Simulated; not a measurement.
# As2Fe2S6, a composed functional: a self-consistent calculation at fixed positions

Program: an electronic-structure code (development build), plane waves with its own PAW datasets. The cell is disordered. It was generated, and needn't be a real material.

## Input

Lengths are in Å, energies in eV and positions fractional. Keys for the starting density, mixing and convergence are left out.

```yaml
crystal:
  lattice:
    - [5.707744, 0.217713, 0.238574]
    - [0.455973, 6.597691, -0.81536]
    - [-0.34566, -0.540831, 6.24102]
  atoms:
    - { symbol: As, position: [0.764181, 0.166748, 0.541423] }
    - { symbol: As, position: [0.52348, 0.593369, 0.628277] }
    - { symbol: Fe, position: [0.766136, 0.731256, 0.255483] }
    - { symbol: Fe, position: [0.991594, 0.266968, 0.142368] }
    - { symbol: S, position: [0.750903, 0.930244, 0.873573] }
    - { symbol: S, position: [0.346536, 0.173938, 0.789179] }
    - { symbol: S, position: [0.223344, 0.848317, 0.960345] }
    - { symbol: S, position: [0.201601, 0.923899, 0.410486] }
    - { symbol: S, position: [0.000412, 0.500037, 0.788905] }
    - { symbol: S, position: [0.486175, 0.322467, 0.214083] }
kpoints:
  mp_grid: { grid: [3, 3, 3], shift: [0.0, 0.5, 0.5] }
magnetization:
  spin_polarized: false
scf:
  occupations: { method: cold, width: 0.0467 }
  lower_state_search: "off"
hamiltonian:
  pseudopotentials: { kind: paw }
  xc: { exchange: r2scan, correlation: pbesol }
basis:
  ecutwfc: 500
```

## Result

- Free energy: -24156.1337 eV per cell, -2415.6134 eV per atom (its zero depends on the PAW datasets)
- Energy extrapolated to zero smearing: -24156.1331 eV per cell
- Valence electrons: 98
- k-points at the start of the run: 14
- Spin: not polarised

Electrons near each atom are the smooth valence density's integral over a sphere (radii in Å: As 1.40, Fe 1.40, S 1.32). The spheres may overlap, only waves up to 11 Å⁻¹ are summed, and the values aren't ionic charges.

| Atom | Electrons |
|---|---|
| As 1 | 13.53 |
| As 2 | 13.49 |
| Fe 3 | 14.70 |
| Fe 4 | 14.75 |
| S 5 | 5.00 |
| S 6 | 4.94 |
| S 7 | 4.94 |
| S 8 | 4.95 |
| S 9 | 4.96 |
| S 10 | 5.02 |

Long-wave Fourier components of the smooth valence density, as its integral over the cell times exp(-iG·r), in electrons:

| h k l | d, Å | Re | Im |
|---|---|---|---|
| 0 1 0 | 6.481 | -0.80 | -4.65 |
| 0 0 1 | 6.133 | -6.05 | -5.95 |
| 1 0 0 | 5.688 | 3.42 | 21.1 |
| 0 1 -1 | 5.012 | 1.72 | 0.06 |
| 1 1 0 | 4.503 | 4.13 | -13.1 |
| 1 0 1 | 4.180 | 22.6 | -25.9 |
| 1 0 -1 | 4.161 | 6.16 | 3.38 |
| 1 -1 0 | 4.078 | 9.87 | 12.1 |
| 0 1 1 | 4.050 | 0.73 | -4.39 |
| 1 1 -1 | 3.905 | -11.1 | -15.7 |
| 1 -1 1 | 3.631 | -2.27 | -8.60 |
| 1 1 1 | 3.406 | -22.0 | 8.68 |
| 0 2 0 | 3.241 | -22.1 | -11.6 |
| 1 -1 -1 | 3.202 | 0.39 | 7.35 |

This state isn't known to be the ground state.
